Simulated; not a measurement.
# CsAs3Zn4, a composed functional: a self-consistent calculation at fixed positions

Program: an electronic-structure code (development build), plane waves with its own PAW datasets. The cell is a known structure type with other elements put in, then strained and with its atoms displaced. It was generated, and needn't be a real material.

## Input

Lengths are in Å, energies in eV and positions fractional. Keys for the starting density, mixing and convergence are left out.

```yaml
crystal:
  lattice:
    - [4.206781, -0.06482, 0.044868]
    - [-0.06482, 4.175664, 0.104195]
    - [0.113482, 0.263531, 10.413738]
  atoms:
    - { symbol: Cs, position: [0.958424, 0.018596, 0.492425] }
    - { symbol: As, position: [0.507122, 0.500741, 0.285888] }
    - { symbol: As, position: [0.511901, 0.471702, 0.737764] }
    - { symbol: As, position: [0.980699, 0.007422, 0.000839] }
    - { symbol: Zn, position: [0.989186, 0.49001, 0.148542] }
    - { symbol: Zn, position: [0.495537, 0.996839, 0.1473] }
    - { symbol: Zn, position: [0.993863, 0.493672, 0.827109] }
    - { symbol: Zn, position: [0.517369, 0.997764, 0.82384] }
kpoints:
  mp_grid: { grid: [4, 4, 2], shift: [0.5, 0.5, 0.5] }
magnetization:
  spin_polarized: false
scf:
  occupations: { method: fermi_dirac }
  lower_state_search: "off"
hamiltonian:
  pseudopotentials: { kind: paw }
  xc: { exchange: r2scan, correlation: pbesol }
basis:
  ecutwfc: 500
```

## Result

- Free energy: -33631.5787 eV per cell, -4203.9473 eV per atom (its zero depends on the PAW datasets)
- Energy extrapolated to zero smearing: -33631.5784 eV per cell
- Valence electrons: 102
- k-points at the start of the run: 16
- Spin: not polarised

Electrons near each atom are the smooth valence density's integral over a sphere (radii in Å: Cs 1.40, As 1.40, Zn 1.40). The spheres may overlap, only waves up to 11 Å⁻¹ are summed, and the values aren't ionic charges.

| Atom | Electrons |
|---|---|
| Cs 1 | 6.70 |
| As 2 | 14.22 |
| As 3 | 14.63 |
| As 4 | 14.31 |
| Zn 5 | 11.25 |
| Zn 6 | 11.26 |
| Zn 7 | 11.42 |
| Zn 8 | 11.50 |

Long-wave Fourier components of the smooth valence density, as its integral over the cell times exp(-iG·r), in electrons:

| h k l | d, Å | Re | Im |
|---|---|---|---|
| 0 0 1 | 10.402 | 26.4 | 1.82 |
| 0 0 2 | 5.201 | -23.7 | 1.05 |
| 1 0 0 | 4.205 | -7.55 | 6.03 |
| 0 1 0 | 4.170 | -7.21 | -3.90 |
| 0 1 1 | 3.940 | 12.7 | -0.48 |
| 1 0 1 | 3.929 | 9.73 | 0.34 |
| 1 0 -1 | 3.868 | 12.2 | 1.52 |
| 0 1 -1 | 3.805 | 8.69 | 0.00 |
| 0 0 3 | 3.467 | -18.1 | -11.7 |
| 0 1 2 | 3.337 | 34.1 | -1.93 |
| 1 0 2 | 3.307 | 33.7 | -2.39 |
| 1 0 -2 | 3.234 | 34.8 | 2.53 |
| 0 1 -2 | 3.176 | 33.7 | 4.18 |
| 1 -1 0 | 3.009 | -0.83 | 0.76 |

This state isn't known to be the ground state.
